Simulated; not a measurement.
# V2F4, PBE +U: a self-consistent calculation at fixed positions

Program: an electronic-structure code (development build), plane waves with its own PAW datasets. The cell is a known structure type with other elements put in, at an estimated volume. It was generated, and needn't be a real material.

## Input

Lengths are in Å, energies in eV and positions fractional. Keys for the starting density, mixing and convergence are left out.

```yaml
crystal:
  lattice:
    - [4.85805158, 0.0, 0.0]
    - [0.0, 4.85805158, 0.0]
    - [0.0, 0.0, 3.19344835]
  atoms:
    - { symbol: V, position: [0.0, 0.0, 0.0], spin: 3.0 }
    - { symbol: V, position: [0.5, 0.5, 0.5], spin: -3.0 }
    - { symbol: F, position: [0.304, 0.304, 0.0] }
    - { symbol: F, position: [0.696, 0.696, 0.0] }
    - { symbol: F, position: [0.804, 0.196, 0.5] }
    - { symbol: F, position: [0.196, 0.804, 0.5] }
kpoints:
  mp_grid: { grid: [4, 4, 6], shift: [0.5, 0.5, 0.5] }
magnetization:
  spin_polarized: true
scf:
  occupations: { method: fermi_dirac, width: 0.0166 }
hamiltonian:
  pseudopotentials: { kind: paw }
  xc: pbe
  hubbard:
    projectors: all-electron-ortho-atomic
    sites: [{ species: V, l: d, u_eff: 6.19 }]
basis:
  ecutwfc: 420
```

## Result

- Free energy: -9058.9629 eV per cell, -1509.8272 eV per atom (its zero depends on the PAW datasets)
- Energy extrapolated to zero smearing: -9058.9629 eV per cell
- Valence electrons: 54
- k-points at the start of the run: 18
- Spin: collinear
- Total spin moment of the cell: about 0.0 μB

Electrons near each atom are the smooth valence density's integral over a sphere (radii in Å: V 1.40, F 0.96). The spheres may overlap, only waves up to 11 Å⁻¹ are summed, and the values aren't ionic charges. The spin moments are the program's own, from other spheres that don't overlap.

| Atom | Electrons | Spin moment, μB |
|---|---|---|
| V 1 | 12.17 | 2.28 |
| V 2 | 12.17 | -2.28 |
| F 3 | 6.78 | -0.01 |
| F 4 | 6.78 | -0.01 |
| F 5 | 6.78 | 0.01 |
| F 6 | 6.78 | 0.01 |

Long-wave Fourier components of the smooth valence density, as its integral over the cell times exp(-iG·r), in electrons:

| h k l | d, Å | Re | Im |
|---|---|---|---|
| 1 1 0 | 3.435 | 20.6 | 0.00 |
| 1 -1 0 | 3.435 | 20.6 | 0.00 |
| 0 1 1 | 2.668 | 8.54 | 0.00 |
| 0 1 -1 | 2.668 | 8.54 | 0.00 |
| 1 0 1 | 2.668 | 8.54 | 0.00 |
| 1 0 -1 | 2.668 | 8.54 | 0.00 |
| 0 2 0 | 2.429 | -0.64 | 0.00 |
| 2 0 0 | 2.429 | -0.64 | 0.00 |
| 1 1 1 | 2.339 | -16.6 | 0.00 |
| 1 1 -1 | 2.339 | -16.6 | 0.00 |
| 1 -1 1 | 2.339 | 16.6 | 0.00 |
| 1 -1 -1 | 2.339 | 16.6 | 0.00 |
| 1 2 0 | 2.173 | 10.3 | 0.00 |
| 1 -2 0 | 2.173 | -10.3 | 0.00 |

This state isn't known to be the ground state.
